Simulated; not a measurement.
# KF3Mg, a composed functional: a self-consistent calculation at fixed positions

Program: an electronic-structure code (development build), plane waves with its own PAW datasets. The cell is a crystal's, with a point defect. It was generated, and needn't be a real material.

## Input

Lengths are in Å, energies in eV and positions fractional. Keys for the starting density, mixing and convergence are left out.

```yaml
crystal:
  lattice:
    - [4.040069, 0.094407, 0.003977]
    - [0.094407, 3.983739, -0.039115]
    - [0.003977, -0.039115, 4.138948]
  atoms:
    - { symbol: K, position: [0.505807, 0.497083, 0.492245] }
    - { symbol: F, position: [0.997389, 0.977595, 0.992168] }
    - { symbol: Mg, position: [0.516028, 0.993056, 0.009183] }
    - { symbol: F, position: [0.002649, 0.498959, 0.005657] }
    - { symbol: F, position: [0.985475, 0.994199, 0.503954] }
kpoints:
  mp_grid: { grid: [5, 5, 4], shift: [0.0, 0.5, 0.5] }
magnetization:
  spin_polarized: false
scf:
  occupations: { method: fermi_dirac }
  lower_state_search: "off"
hamiltonian:
  pseudopotentials: { kind: paw }
  xc: { exchange: rpw86, correlation: none }
basis:
  ecutwfc: 420
```

## Result

- Free energy: -5874.7127 eV per cell, -1174.9425 eV per atom (its zero depends on the PAW datasets)
- Energy extrapolated to zero smearing: -5874.6780 eV per cell
- Valence electrons: 40
- k-points at the start of the run: 50
- Spin: not polarised

Electrons near each atom are the smooth valence density's integral over a sphere (radii in Å: K 1.40, F 0.96, Mg 1.40). The spheres may overlap, only waves up to 11 Å⁻¹ are summed, and the values aren't ionic charges.

| Atom | Electrons |
|---|---|
| K 1 | 7.90 |
| F 2 | 6.75 |
| Mg 3 | 8.96 |
| F 4 | 6.64 |
| F 5 | 6.67 |

Long-wave Fourier components of the smooth valence density, as its integral over the cell times exp(-iG·r), in electrons:

| h k l | d, Å | Re | Im |
|---|---|---|---|
| 0 0 1 | 4.138 | 7.70 | -0.54 |
| 1 0 0 | 4.037 | 4.89 | 1.60 |
| 0 1 0 | 3.980 | 7.71 | 1.25 |
| 1 1 0 | 2.903 | 3.29 | 1.90 |
| 0 1 -1 | 2.897 | 6.36 | 0.48 |
| 1 0 1 | 2.893 | 3.37 | 0.86 |
| 1 0 -1 | 2.886 | 3.30 | -0.81 |
| 0 1 1 | 2.841 | 6.22 | 1.29 |
| 1 -1 0 | 2.770 | 3.15 | 0.53 |
| 1 1 -1 | 2.390 | -15.0 | -0.08 |
| 1 1 1 | 2.363 | -14.9 | 1.28 |
| 1 -1 1 | 2.318 | -14.5 | 1.07 |
| 1 -1 -1 | 2.286 | -14.5 | -0.27 |
| 0 0 2 | 2.069 | 21.4 | -0.47 |

This state isn't known to be the ground state.
